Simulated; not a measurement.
# PrGe2Au2, r2SCAN: a self-consistent calculation at fixed positions

Program: an electronic-structure code (development build), plane waves with its own PAW datasets. The cell is a known structure type with other elements put in, then strained and with its atoms displaced. It was generated, and needn't be a real material.

## Input

Lengths are in Å, energies in eV and positions fractional. Keys for the starting density, mixing and convergence are left out.

```yaml
crystal:
  lattice:
    - [0.009084, 4.435789, -0.010128]
    - [4.467768, 0.009084, 0.012451]
    - [2.224139, 2.234058, -5.001112]
  atoms:
    - { symbol: Pr, position: [0.023382, 0.985206, 0.001627] }
    - { symbol: Ge, position: [0.414669, 0.376882, 0.239898] }
    - { symbol: Ge, position: [0.63033, 0.56511, 0.795804] }
    - { symbol: Au, position: [0.7093, 0.240169, 0.506479] }
    - { symbol: Au, position: [0.19661, 0.754655, 0.516884] }
kpoints:
  mp_grid: { grid: [5, 5, 4], shift: [0.5, 0.0, 0.0] }
magnetization:
  spin_polarized: false
scf:
  occupations: { method: fermi_dirac }
  lower_state_search: "off"
hamiltonian:
  pseudopotentials: { kind: paw }
  xc: r2scan
basis:
  ecutwfc: 500
```

## Result

- Free energy: -41882.3010 eV per cell, -8376.4602 eV per atom (its zero depends on the PAW datasets)
- Energy extrapolated to zero smearing: -41882.1316 eV per cell
- Valence electrons: 79
- k-points at the start of the run: 51
- Spin: not polarised

Electrons near each atom are the smooth valence density's integral over a sphere (radii in Å: Pr 1.40, Ge 1.40, Au 1.40). The spheres may overlap, only waves up to 11 Å⁻¹ are summed, and the values aren't ionic charges.

| Atom | Electrons |
|---|---|
| Pr 1 | 10.36 |
| Ge 2 | 13.40 |
| Ge 3 | 13.37 |
| Au 4 | 18.08 |
| Au 5 | 18.06 |

Long-wave Fourier components of the smooth valence density, as its integral over the cell times exp(-iG·r), in electrons:

| h k l | d, Å | Re | Im |
|---|---|---|---|
| 0 0 1 | 5.002 | -18.1 | 1.76 |
| 0 1 0 | 4.088 | -9.18 | -2.62 |
| 0 1 1 | 4.071 | -9.96 | -0.31 |
| 1 0 1 | 4.062 | -8.80 | 2.94 |
| 1 0 0 | 4.048 | -8.43 | 1.62 |
| 1 1 1 | 3.154 | 1.82 | -7.62 |
| 1 -1 0 | 3.141 | 1.09 | -14.5 |
| 0 1 -1 | 2.680 | 11.3 | 2.54 |
| 1 0 2 | 2.671 | 12.7 | -4.11 |
| 1 -1 1 | 2.669 | 29.2 | 1.20 |
| 1 1 0 | 2.669 | 29.9 | 6.42 |
| 1 1 2 | 2.667 | 26.1 | 2.95 |
| 0 1 2 | 2.665 | 17.5 | -0.42 |
| 1 0 -1 | 2.660 | 11.7 | -1.39 |

This state isn't known to be the ground state.
